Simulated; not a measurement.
# BF, r2SCAN: a self-consistent calculation at fixed positions

Program: an electronic-structure code (development build), plane waves with its own PAW datasets. The system is an isolated atom, molecule or cluster in a periodic box.

## Input

Lengths are in Å, energies in eV and positions fractional. Keys for the starting density, mixing and convergence are left out.

```yaml
crystal:
  lattice:
    - [11.362445, 0.0, 0.0]
    - [0.0, 12.368743, 0.0]
    - [0.0, 0.0, 9.453083]
  atoms:
    - { symbol: B, position: [0.50763, 0.54946, 0.659196] }
    - { symbol: F, position: [0.650169, 0.482656, 0.609882] }
kpoints:
  mp_grid: { grid: [1, 1, 1], shift: [0.0, 0.0, 0.0] }
magnetization:
  spin_polarized: false
scf:
  occupations: { method: fermi_dirac }
  lower_state_search: "off"
hamiltonian:
  pseudopotentials: { kind: paw }
  xc: r2scan
basis:
  ecutwfc: 500
```

## Result

- Free energy: -961.2699 eV per cell, -480.6349 eV per atom (its zero depends on the PAW datasets)
- Energy extrapolated to zero smearing: -961.2699 eV per cell
- Valence electrons: 10
- k-points at the start of the run: 1
- Spin: not polarised

Electrons near each atom are the smooth valence density's integral over a sphere (radii in Å: B 1.15, F 0.96). The spheres may overlap, only waves up to 11 Å⁻¹ are summed, and the values aren't ionic charges.

| Atom | Electrons |
|---|---|
| B 1 | 1.83 |
| F 2 | 6.57 |

Long-wave Fourier components of the smooth valence density, as its integral over the cell times exp(-iG·r), in electrons:

| h k l | d, Å | Re | Im |
|---|---|---|---|
| 0 1 0 | 12.369 | -9.55 | 0.01 |
| 1 0 0 | 11.362 | -6.68 | 5.88 |
| 0 0 1 | 9.453 | -6.77 | 6.58 |
| 1 1 0 | 8.368 | 6.95 | -6.02 |
| 1 -1 0 | 8.368 | 5.70 | -5.45 |
| 0 1 1 | 7.511 | 6.37 | -6.05 |
| 0 1 -1 | 7.511 | 6.64 | 6.46 |
| 1 0 1 | 7.267 | 0.73 | -8.89 |
| 1 0 -1 | 7.267 | 7.97 | 0.12 |
| 1 1 1 | 6.266 | -0.78 | 8.93 |
| 1 1 -1 | 6.266 | -8.45 | -0.34 |
| 1 -1 1 | 6.266 | -0.46 | 8.12 |
| 1 -1 -1 | 6.266 | -6.93 | 0.41 |
| 0 2 0 | 6.184 | 8.36 | 0.19 |

This state isn't known to be the ground state.
